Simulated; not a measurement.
# Mg2C2O6, r2SCAN: a self-consistent calculation at fixed positions

Program: an electronic-structure code (development build), plane waves with its own PAW datasets. The cell matches entry 9000975 of the Crystallography Open Database, at 1.022 times its volume per atom.

## Input

Lengths are in Å, energies in eV and positions fractional. Keys for the starting density, mixing and convergence are left out.

```yaml
crystal:
  lattice:
    - [2.34155993, 1.35190088, 5.09805435]
    - [-2.34155993, 1.35190088, 5.09805435]
    - [0.0, -2.70380177, 5.09805435]
  atoms:
    - { symbol: Mg, position: [0.0, 0.0, 0.0] }
    - { symbol: Mg, position: [0.5, 0.5, 0.5] }
    - { symbol: C, position: [0.25, 0.25, 0.25] }
    - { symbol: C, position: [0.75, 0.75, 0.75] }
    - { symbol: O, position: [0.5264, 0.9736, 0.25] }
    - { symbol: O, position: [0.25, 0.5264, 0.9736] }
    - { symbol: O, position: [0.9736, 0.25, 0.5264] }
    - { symbol: O, position: [0.4736, 0.0264, 0.75] }
    - { symbol: O, position: [0.75, 0.4736, 0.0264] }
    - { symbol: O, position: [0.0264, 0.75, 0.4736] }
kpoints:
  mp_grid: { grid: [5, 5, 5], shift: [0.5, 0.5, 0.5] }
magnetization:
  spin_polarized: false
scf:
  occupations: { method: fermi_dirac }
  lower_state_search: "off"
hamiltonian:
  pseudopotentials: { kind: paw }
  xc: r2scan
basis:
  ecutwfc: 500
```

## Result

- Free energy: -7774.0886 eV per cell, -777.4089 eV per atom (its zero depends on the PAW datasets)
- Energy extrapolated to zero smearing: -7774.0886 eV per cell
- Valence electrons: 64
- k-points at the start of the run: 19
- Spin: not polarised

Electrons near each atom are the smooth valence density's integral over a sphere (radii in Å: Mg 1.40, C 1.06, O 0.95). The spheres may overlap, only waves up to 11 Å⁻¹ are summed, and the values aren't ionic charges.

| Atom | Electrons |
|---|---|
| Mg 1 | 9.32 |
| Mg 2 | 9.32 |
| C 3 | 5.84 |
| C 4 | 5.84 |
| O 5 | 6.02 |
| O 6 | 6.02 |
| O 7 | 6.02 |
| O 8 | 6.02 |
| O 9 | 6.02 |
| O 10 | 6.02 |

Long-wave Fourier components of the smooth valence density, as its integral over the cell times exp(-iG·r), in electrons:

| h k l | d, Å | Re | Im |
|---|---|---|---|
| 1 0 1 | 3.583 | 3.88 | 0.00 |
| 1 1 0 | 3.583 | 3.88 | 0.00 |
| 0 1 1 | 3.583 | 3.88 | 0.00 |
| 2 1 1 | 2.782 | 23.0 | 0.00 |
| 1 2 1 | 2.782 | 23.0 | 0.00 |
| 1 1 2 | 2.782 | 23.0 | 0.00 |
| 2 2 2 | 2.549 | -14.2 | 0.00 |
| 1 0 -1 | 2.342 | 5.97 | 0.00 |
| 1 -1 0 | 2.342 | 5.97 | 0.00 |
| 0 1 -1 | 2.342 | 5.97 | 0.00 |
| 2 0 1 | 2.128 | -15.3 | 0.00 |
| 0 1 2 | 2.128 | -15.3 | 0.00 |
| 0 2 1 | 2.128 | 15.3 | 0.00 |
| 1 0 2 | 2.128 | 15.3 | 0.00 |

This state isn't known to be the ground state.
